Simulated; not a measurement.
# MnSbAu, a composed functional: a self-consistent calculation at fixed positions

Program: an electronic-structure code (development build), plane waves with its own PAW datasets. The cell is a known structure type with other elements put in, at an estimated volume. It was generated, and needn't be a real material.

## Input

Lengths are in Å, energies in eV and positions fractional. Keys for the starting density, mixing and convergence are left out.

```yaml
crystal:
  lattice:
    - [0.0, 2.994981, 2.994981]
    - [2.994981, 0.0, 2.994981]
    - [2.994981, 2.994981, 0.0]
  atoms:
    - { symbol: Mn, position: [0.5, 0.5, 0.5], spin: 4.5 }
    - { symbol: Sb, position: [0.0, 0.0, 0.0] }
    - { symbol: Au, position: [0.25, 0.25, 0.25] }
kpoints:
  mp_grid: { grid: [3, 3, 3], shift: [0, 0, 0] }
magnetization:
  spin_polarized: true
scf:
  occupations: { method: gaussian, width: 0.2264 }
hamiltonian:
  pseudopotentials: { kind: paw }
  xc: { preset: r2scan0, exx: 0.162 }
basis:
  ecutwfc: 500
```

## Result

The hybrid ran on the mesh above. Its free energy and density were then corrected to a 5×5×5 mesh, by adding the change that an r2SCAN run showed between the two meshes.

- Free energy: -23563.5581 eV per cell, -7854.5194 eV per atom (its zero depends on the PAW datasets)
- Valence electrons: 49
- k-points at the start of the run: 4
- Spin: collinear
- Total spin moment of the cell: about 4.9 μB

Electrons near each atom are the smooth valence density's integral over a sphere (radii in Å: Mn 1.40, Sb 1.40, Au 1.40). The spheres may overlap, only waves up to 11 Å⁻¹ are summed, and the values aren't ionic charges. The spin moments are the program's own, from other spheres that don't overlap.

| Atom | Electrons | Spin moment, μB |
|---|---|---|
| Mn 1 | 14.29 | 4.22 |
| Sb 2 | 13.51 | 0.05 |
| Au 3 | 18.50 | 0.08 |

Long-wave Fourier components of the smooth valence density, as its integral over the cell times exp(-iG·r), in electrons:

| h k l | d, Å | Re | Im |
|---|---|---|---|
| 0 1 0 | 3.458 | -1.27 | -13.1 |
| 1 0 0 | 3.458 | -1.27 | -13.1 |
| 0 0 1 | 3.458 | -1.27 | -13.1 |
| 1 1 1 | 3.458 | -1.27 | 13.1 |
| 0 1 1 | 2.995 | 7.52 | 0.00 |
| 1 0 1 | 2.995 | 7.52 | 0.00 |
| 1 1 0 | 2.995 | 7.52 | 0.00 |
| 0 1 -1 | 2.118 | 21.9 | 0.00 |
| 1 0 -1 | 2.118 | 21.9 | 0.00 |
| 1 1 2 | 2.118 | 21.9 | 0.00 |
| 1 2 1 | 2.118 | 21.9 | 0.00 |
| 1 -1 0 | 2.118 | 21.9 | 0.00 |
| 2 1 1 | 2.118 | 21.9 | 0.00 |
| 0 2 1 | 1.806 | -1.67 | 5.72 |

This state isn't known to be the ground state.
